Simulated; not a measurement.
# ZnBr2, a composed functional: a self-consistent calculation at fixed positions

Program: an electronic-structure code (development build), plane waves with its own PAW datasets. The cell is a known structure type with other elements put in, then strained and with its atoms displaced. It was generated, and needn't be a real material.

## Input

Lengths are in Å, energies in eV and positions fractional. Keys for the starting density, mixing and convergence are left out.

```yaml
crystal:
  lattice:
    - [1.172594, -1.667167, -3.262045]
    - [0.025704, 1.97382, -3.228465]
    - [5.356815, 1.667476, 3.211339]
  atoms:
    - { symbol: Zn, position: [0.089123, 0.983575, 0.017482] }
    - { symbol: Br, position: [0.259624, 0.201435, 0.790868] }
    - { symbol: Br, position: [0.750806, 0.722945, 0.246151] }
kpoints:
  mp_grid: { grid: [3, 4, 2], shift: [0, 0, 0] }
magnetization:
  spin_polarized: false
scf:
  occupations: { method: fermi_dirac }
hamiltonian:
  pseudopotentials: { kind: paw }
  xc: { preset: r2scan0, exx: 0.153 }
basis:
  ecutwfc: 500
```

## Result

The hybrid ran on the mesh above. Its free energy and density were then corrected to a 6×6×3 mesh, by adding the change that an r2SCAN run showed between the two meshes.

- Free energy: -8912.5427 eV per cell, -2970.8476 eV per atom (its zero depends on the PAW datasets)
- Valence electrons: 26
- k-points at the start of the run: 14
- Spin: not polarised

Electrons near each atom are the smooth valence density's integral over a sphere (radii in Å: Zn 1.40, Br 1.40). The spheres may overlap, only waves up to 11 Å⁻¹ are summed, and the values aren't ionic charges.

| Atom | Electrons |
|---|---|
| Zn 1 | 11.25 |
| Br 2 | 6.21 |
| Br 3 | 6.16 |

Long-wave Fourier components of the smooth valence density, as its integral over the cell times exp(-iG·r), in electrons:

| h k l | d, Å | Re | Im |
|---|---|---|---|
| 0 0 1 | 6.112 | 12.2 | -1.35 |
| 1 0 0 | 3.285 | 7.21 | -4.64 |
| 1 1 -1 | 3.241 | 7.01 | -3.34 |
| 0 1 0 | 3.229 | 9.06 | 0.99 |
| 1 1 0 | 3.123 | 1.60 | -5.11 |
| 1 0 -1 | 3.119 | 1.57 | -4.29 |
| 0 1 -1 | 3.083 | 2.77 | -0.27 |
| 0 0 2 | 3.056 | 2.80 | -0.54 |
| 1 0 1 | 2.711 | 10.7 | -5.63 |
| 0 1 1 | 2.671 | 12.3 | 0.48 |
| 1 1 -2 | 2.660 | 11.4 | -0.09 |
| 1 1 1 | 2.474 | 5.89 | -4.12 |
| 1 0 -2 | 2.451 | 6.06 | -2.73 |
| 0 1 -2 | 2.440 | 5.91 | 1.77 |

This state isn't known to be the ground state.
